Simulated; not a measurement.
# S4Tl3Ta, PBEsol: a self-consistent calculation at fixed positions

Program: an electronic-structure code (development build), plane waves with its own PAW datasets. The cell is a known structure type with other elements put in, at an estimated volume, with no exact symmetry. It was generated, and needn't be a real material.

## Input

Lengths are in Å, energies in eV and positions fractional. Keys for the starting density, mixing and convergence are left out.

```yaml
crystal:
  lattice:
    - [-3.89822065, 3.95536762, 3.97160025]
    - [3.87884122, -3.85499687, 3.85184908]
    - [3.87368496, 3.83046118, -3.87122851]
  atoms:
    - { symbol: S, position: [0.400109, 0.362348, 0.328263] }
    - { symbol: S, position: [0.569168, 0.97906, 0.944342] }
    - { symbol: S, position: [0.102277, 0.090019, 0.735136] }
    - { symbol: S, position: [0.999496, 0.622956, 0.943205] }
    - { symbol: Tl, position: [0.998868, 0.512659, 0.51215] }
    - { symbol: Tl, position: [0.49698, 0.980801, 0.490276] }
    - { symbol: Tl, position: [0.558683, 0.573118, 0.026877] }
    - { symbol: Ta, position: [0.922475, 0.918537, 0.944122] }
kpoints:
  mp_grid: { grid: [3, 4, 4], shift: [0.0, 0.0, 0.5] }
magnetization:
  spin_polarized: false
scf:
  occupations: { method: gaussian, width: 0.012 }
  lower_state_search: "off"
hamiltonian:
  pseudopotentials: { kind: paw }
  xc: pbesol
basis:
  ecutwfc: 420
```

## Result

- Free energy: -47233.9431 eV per cell, -5904.2429 eV per atom (its zero depends on the PAW datasets)
- Energy extrapolated to zero smearing: -47233.9431 eV per cell
- Valence electrons: 76
- k-points at the start of the run: 24
- Spin: not polarised

Electrons near each atom are the smooth valence density's integral over a sphere (radii in Å: S 1.32, Tl 1.40, Ta 1.40). The spheres may overlap, only waves up to 11 Å⁻¹ are summed, and the values aren't ionic charges.

| Atom | Electrons |
|---|---|
| S 1 | 5.00 |
| S 2 | 5.16 |
| S 3 | 5.14 |
| S 4 | 5.40 |
| Tl 5 | 11.16 |
| Tl 6 | 11.14 |
| Tl 7 | 11.18 |
| Ta 8 | 11.03 |

Long-wave Fourier components of the smooth valence density, as the integral over the cell of the density times exp(-iG·r), in electrons:

| h k l | d, Å | Re | Im |
|---|---|---|---|
| 1 0 0 | 5.590 | -0.46 | 4.76 |
| 1 0 -1 | 5.519 | 2.09 | -1.77 |
| 1 -1 0 | 5.510 | 1.77 | -1.41 |
| 0 1 0 | 5.493 | 1.71 | 9.40 |
| 0 0 1 | 5.476 | 5.18 | 5.63 |
| 0 1 -1 | 5.448 | 4.52 | 2.39 |
| 1 1 -1 | 3.911 | 19.2 | 3.37 |
| 1 -1 1 | 3.892 | 26.0 | 0.07 |
| 1 -1 -1 | 3.876 | 25.8 | 0.44 |
| 2 0 -1 | 3.222 | -4.94 | -5.43 |
| 2 -1 0 | 3.215 | -1.90 | -3.86 |
| 1 1 0 | 3.205 | -9.52 | 3.07 |
| 2 -1 -1 | 3.197 | -2.50 | -4.08 |
| 1 0 1 | 3.196 | -0.79 | 16.8 |

This state isn't known to be the ground state.
